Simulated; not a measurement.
# BrI2NLi6, PBE: a self-consistent calculation at fixed positions

Program: an electronic-structure code (development build), plane waves with its own PAW datasets. The cell is disordered. It was generated, and needn't be a real material.

## Input

Lengths are in Å, energies in eV and positions fractional. Keys for the starting density, mixing and convergence are left out.

```yaml
crystal:
  lattice:
    - [5.902539, 0.136755, 0.996357]
    - [-0.586908, 5.709951, -0.211692]
    - [1.167016, 0.124353, 6.281873]
  atoms:
    - { symbol: Br, position: [0.012164, 0.495266, 0.57813] }
    - { symbol: I, position: [0.562189, 0.66066, 0.812175] }
    - { symbol: I, position: [0.622669, 0.161886, 0.748848] }
    - { symbol: "N", position: [0.42174, 0.61109, 0.48541] }
    - { symbol: Li, position: [0.786046, 0.436844, 0.268657] }
    - { symbol: Li, position: [0.061464, 0.965001, 0.479265] }
    - { symbol: Li, position: [0.120261, 0.232409, 0.877317] }
    - { symbol: Li, position: [0.066632, 0.746816, 0.935099] }
    - { symbol: Li, position: [0.568503, 0.981587, 0.298668] }
    - { symbol: Li, position: [0.347809, 0.357458, 0.188539] }
kpoints:
  mp_grid: { grid: [3, 3, 3], shift: [0.5, 0.0, 0.5] }
magnetization:
  spin_polarized: false
scf:
  occupations: { method: gaussian, width: 0.0393 }
  lower_state_search: "off"
hamiltonian:
  pseudopotentials: { kind: paw }
  xc: pbe
basis:
  ecutwfc: 420
```

## Result

- Free energy: -19418.3201 eV per cell, -1941.8320 eV per atom (its zero depends on the PAW datasets)
- Energy extrapolated to zero smearing: -19418.3174 eV per cell
- Valence electrons: 64
- k-points at the start of the run: 14
- Spin: not polarised

Electrons near each atom are the smooth valence density's integral over a sphere (radii in Å: Br 1.40, I 1.40, N 1.02, Li 1.40). The spheres may overlap, only waves up to 11 Å⁻¹ are summed, and the values aren't ionic charges.

| Atom | Electrons |
|---|---|
| Br 1 | 6.17 |
| I 2 | 15.16 |
| I 3 | 15.19 |
| N 4 | 4.41 |
| Li 5 | 2.53 |
| Li 6 | 2.44 |
| Li 7 | 2.51 |
| Li 8 | 2.47 |
| Li 9 | 2.44 |
| Li 10 | 2.57 |

Long-wave Fourier components of the smooth valence density, as its integral over the cell times exp(-iG·r), in electrons:

| h k l | d, Å | Re | Im |
|---|---|---|---|
| 0 0 1 | 6.000 | -2.51 | 25.5 |
| 0 1 0 | 5.723 | -7.84 | 0.69 |
| 1 0 0 | 5.606 | -19.1 | 10.7 |
| 1 0 1 | 5.048 | -15.9 | -12.6 |
| 1 -1 0 | 4.168 | -3.21 | 6.48 |
| 0 1 -1 | 4.156 | 1.92 | 1.23 |
| 0 1 1 | 4.127 | 1.32 | 0.66 |
| 1 -1 1 | 3.935 | 1.93 | -4.44 |
| 1 1 0 | 3.860 | 4.04 | -0.38 |
| 1 1 1 | 3.653 | -1.79 | 1.05 |
| 1 0 -1 | 3.536 | 6.88 | 13.9 |
| 1 0 2 | 3.128 | 15.0 | -21.5 |
| 1 -1 -1 | 3.070 | 8.23 | 1.78 |
| 0 0 2 | 3.000 | -13.8 | 9.00 |

This state isn't known to be the ground state.
